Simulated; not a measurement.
# S, PBE: a self-consistent calculation at fixed positions

Program: an electronic-structure code (development build), plane waves with its own PAW datasets. The system is an isolated atom, molecule or cluster in a periodic box.

## Input

Lengths are in Å, energies in eV and positions fractional. Keys for the starting density, mixing and convergence are left out.

```yaml
crystal:
  lattice:
    - [6.167486, 0.0, 0.0]
    - [0.0, 5.351315, 0.0]
    - [0.0, 0.0, 6.558802]
  atoms:
    - { symbol: S, position: [0.328393, 0.789836, 0.910502] }
kpoints:
  mp_grid: { grid: [1, 1, 1], shift: [0.0, 0.0, 0.0] }
magnetization:
  spin_polarized: false
scf:
  occupations: { method: fermi_dirac }
  lower_state_search: "off"
hamiltonian:
  pseudopotentials: { kind: paw }
  xc: pbe
basis:
  ecutwfc: 420
```

## Result

- Free energy: -898.2330 eV per cell, -898.2330 eV per atom (its zero depends on the PAW datasets)
- Energy extrapolated to zero smearing: -898.0424 eV per cell
- Valence electrons: 6
- k-points at the start of the run: 1
- Spin: not polarised

Electrons near each atom are the smooth valence density's integral over a sphere (radii in Å: S 1.32). The spheres may overlap, only waves up to 11 Å⁻¹ are summed, and the values aren't ionic charges.

| Atom | Electrons |
|---|---|
| S 1 | 4.71 |

Long-wave Fourier components of the smooth valence density, as its integral over the cell times exp(-iG·r), in electrons:

| h k l | d, Å | Re | Im |
|---|---|---|---|
| 0 0 1 | 6.559 | 4.19 | 2.64 |
| 1 0 0 | 6.168 | -2.29 | -4.26 |
| 0 1 0 | 5.351 | 1.12 | 4.40 |
| 1 0 1 | 4.493 | 0.28 | -4.00 |
| 1 0 -1 | 4.493 | -3.49 | -1.98 |
| 0 1 1 | 4.146 | -1.16 | 3.59 |
| 0 1 -1 | 4.146 | 2.74 | 2.59 |
| 1 1 0 | 4.042 | 2.72 | -2.49 |
| 1 -1 0 | 4.042 | -3.58 | 0.89 |
| 1 1 1 | 3.441 | 3.02 | -0.55 |
| 1 1 -1 | 3.441 | 0.81 | -2.96 |
| 1 -1 1 | 3.441 | -2.92 | -0.97 |
| 1 -1 -1 | 3.441 | -2.13 | 2.21 |
| 0 0 2 | 3.279 | 1.22 | 2.56 |

This state isn't known to be the ground state.
